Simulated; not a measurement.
# Rb4Li4Cr4O16, r2SCAN +U: a self-consistent calculation at fixed positions

Program: an electronic-structure code (development build), plane waves with its own PAW datasets. The cell is a slab in vacuum. It was generated, and needn't be a real material.

## Input

Lengths are in Å, energies in eV and positions fractional. Keys for the starting density, mixing and convergence are left out.

```yaml
crystal:
  lattice:
    - [9.299925, 0.0, 0.0]
    - [0.00997, 5.455157, 0.0]
    - [0.0, 0.0, 20.472452]
  atoms:
    - { symbol: Rb, position: [0.000386, 0.75014, 0.113724] }
    - { symbol: Rb, position: [0.995903, 0.253791, 0.345811] }
    - { symbol: Rb, position: [0.501603, 0.736658, 0.114069] }
    - { symbol: Rb, position: [0.505041, 0.24818, 0.344731] }
    - { symbol: Li, position: [0.177466, 0.24849, 0.037536] }
    - { symbol: Li, position: [0.178741, 0.755577, 0.265951] }
    - { symbol: Li, position: [0.686333, 0.24137, 0.194895] }
    - { symbol: Li, position: [0.685944, 0.76172, 0.424655] }
    - { symbol: Cr, position: [0.795653, 0.252107, 0.039832], spin: 3.0 }
    - { symbol: Cr, position: [0.795666, 0.752066, 0.268303], spin: 3.0 }
    - { symbol: Cr, position: [0.297048, 0.256807, 0.19242], spin: 3.0 }
    - { symbol: Cr, position: [0.303859, 0.757218, 0.42235], spin: 3.0 }
    - { symbol: O, position: [0.970163, 0.252186, 0.03887] }
    - { symbol: O, position: [0.972398, 0.746949, 0.265858] }
    - { symbol: O, position: [0.468824, 0.247787, 0.19616] }
    - { symbol: O, position: [0.478134, 0.764762, 0.424765] }
    - { symbol: O, position: [0.240438, 0.956191, 0.192118] }
    - { symbol: O, position: [0.243419, 0.472367, 0.424676] }
    - { symbol: O, position: [0.243782, 0.386306, 0.123359] }
    - { symbol: O, position: [0.242538, 0.891895, 0.355576] }
    - { symbol: O, position: [0.245718, 0.916009, 0.024786] }
    - { symbol: O, position: [0.243884, 0.405032, 0.255395] }
    - { symbol: O, position: [0.739256, 0.901134, 0.203729] }
    - { symbol: O, position: [0.735131, 0.409479, 0.436649] }
    - { symbol: O, position: [0.738588, 0.958211, 0.034372] }
    - { symbol: O, position: [0.730411, 0.462479, 0.263199] }
    - { symbol: O, position: [0.732406, 0.3811, 0.107392] }
    - { symbol: O, position: [0.739937, 0.883638, 0.335548] }
kpoints:
  mp_grid: { grid: [2, 4, 1], shift: [0.0, 0.5, 0.0] }
magnetization:
  spin_polarized: true
scf:
  occupations: { method: fermi_dirac }
hamiltonian:
  pseudopotentials: { kind: paw }
  xc: r2scan
  hubbard:
    projectors: all-electron-ortho-atomic
    sites: [{ species: Cr, l: d, u: 7.27, j: 0.5 }]
basis:
  ecutwfc: 500
```

## Result

- Free energy: -36537.4261 eV per cell, -1304.9081 eV per atom (its zero depends on the PAW datasets)
- Energy extrapolated to zero smearing: -36537.3493 eV per cell
- Valence electrons: 200
- k-points at the start of the run: 4
- Spin: collinear
- Total spin moment of the cell: about 0.0 μB

Electrons near each atom are the smooth valence density's integral over a sphere (radii in Å: Rb 1.40, Li 1.40, Cr 1.40, O 0.95). The spheres may overlap, only waves up to 11 Å⁻¹ are summed, and the values aren't ionic charges. The spin moments are the program's own, from other spheres that don't overlap.

| Atom | Electrons | Spin moment, μB |
|---|---|---|
| Rb 1 | 7.45 | 0.00 |
| Rb 2 | 7.44 | 0.00 |
| Rb 3 | 7.45 | 0.00 |
| Rb 4 | 7.46 | 0.00 |
| Li 5 | 3.22 | 0.00 |
| Li 6 | 3.39 | 0.00 |
| Li 7 | 3.55 | 0.00 |
| Li 8 | 3.13 | 0.00 |
| Cr 9 | 15.61 | 1.61 |
| Cr 10 | 16.70 | 0.04 |
| Cr 11 | 16.89 | 0.01 |
| Cr 12 | 15.79 | 1.54 |
| O 13 | 5.75 | -0.30 |
| O 14 | 5.74 | -0.01 |
| O 15 | 5.78 | 0.00 |
| O 16 | 5.74 | -0.31 |
| O 17 | 5.67 | -0.01 |
| O 18 | 5.64 | -0.44 |
| O 19 | 5.72 | -0.01 |
| O 20 | 5.70 | -0.32 |
| O 21 | 5.32 | -0.95 |
| O 22 | 5.78 | 0.00 |
| O 23 | 5.74 | -0.01 |
| O 24 | 5.33 | -0.93 |
| O 25 | 5.60 | -0.49 |
| O 26 | 5.69 | -0.01 |
| O 27 | 5.71 | -0.31 |
| O 28 | 5.74 | -0.01 |

Long-wave Fourier components of the smooth valence density, as the integral over the cell of the density times exp(-iG·r), in electrons:

| h k l | d, Å | Re | Im |
|---|---|---|---|
| 0 0 1 | 20.473 | 16.9 | -134 |
| 0 0 2 | 10.236 | -15.3 | -4.71 |
| 1 0 0 | 9.300 | -2.21 | 0.89 |
| 1 0 1 | 8.467 | 14.1 | 17.7 |
| 1 0 -1 | 8.467 | 16.5 | 11.5 |
| 1 0 2 | 6.883 | 4.99 | -3.87 |
| 1 0 -2 | 6.883 | -3.31 | 5.92 |
| 0 0 3 | 6.824 | 11.5 | -32.2 |
| 1 0 3 | 5.502 | 11.5 | 31.1 |
| 1 0 -3 | 5.502 | 29.0 | 14.7 |
| 0 1 0 | 5.455 | 0.26 | 0.34 |
| 0 1 1 | 5.271 | 14.0 | -25.9 |
| 0 1 -1 | 5.271 | 7.27 | -29.3 |
| 0 0 4 | 5.118 | 3.51 | 1.95 |

This state isn't known to be the ground state.
